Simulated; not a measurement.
# LuO, BLYP: a self-consistent calculation at fixed positions

Program: an electronic-structure code (development build), plane waves with its own PAW datasets. The system is an isolated atom, molecule or cluster in a periodic box.

## Input

Lengths are in Å, energies in eV and positions fractional. Keys for the starting density, mixing and convergence are left out.

```yaml
crystal:
  lattice:
    - [10.506239, 0.0, 0.0]
    - [0.0, 12.024899, 0.0]
    - [0.0, 0.0, 10.916715]
  atoms:
    - { symbol: Lu, position: [0.352428, 0.065679, 0.151172] }
    - { symbol: O, position: [0.238862, 0.925738, 0.027811] }
kpoints:
  mp_grid: { grid: [1, 1, 1], shift: [0.0, 0.0, 0.0] }
magnetization:
  spin_polarized: false
scf:
  occupations: { method: methfessel_paxton, width: 0.1532 }
  lower_state_search: "off"
hamiltonian:
  pseudopotentials: { kind: paw }
  xc: blyp
basis:
  ecutwfc: 420
```

## Result

- Free energy: -15320.9274 eV per cell, -7660.4637 eV per atom (its zero depends on the PAW datasets)
- Energy extrapolated to zero smearing: -15320.9154 eV per cell
- Valence electrons: 31
- k-points at the start of the run: 1
- Spin: not polarised

Electrons near each atom are the smooth valence density's integral over a sphere (radii in Å: Lu 1.40, O 0.95). The spheres may overlap, only waves up to 11 Å⁻¹ are summed, and the values aren't ionic charges.

| Atom | Electrons |
|---|---|
| Lu 1 | 22.55 |
| O 2 | 5.29 |

Long-wave Fourier components of the smooth valence density, as its integral over the cell times exp(-iG·r), in electrons:

| h k l | d, Å | Re | Im |
|---|---|---|---|
| 0 1 0 | 12.025 | 27.4 | -6.60 |
| 0 0 1 | 10.917 | 20.0 | -20.2 |
| 1 0 0 | 10.506 | -13.6 | -25.1 |
| 0 1 1 | 8.083 | 10.7 | -20.6 |
| 0 1 -1 | 8.083 | 24.7 | 15.4 |
| 1 1 0 | 7.912 | -16.7 | -16.6 |
| 1 -1 0 | 7.912 | -7.62 | -28.0 |
| 1 0 1 | 7.570 | -23.3 | -5.63 |
| 1 0 -1 | 7.570 | 8.34 | -27.6 |
| 1 1 1 | 6.406 | -17.9 | 3.66 |
| 1 1 -1 | 6.406 | 1.56 | -26.6 |
| 1 -1 1 | 6.406 | -23.7 | -13.5 |
| 1 -1 -1 | 6.406 | 13.3 | -22.5 |
| 0 2 0 | 6.012 | 18.4 | -11.3 |

This state isn't known to be the ground state.
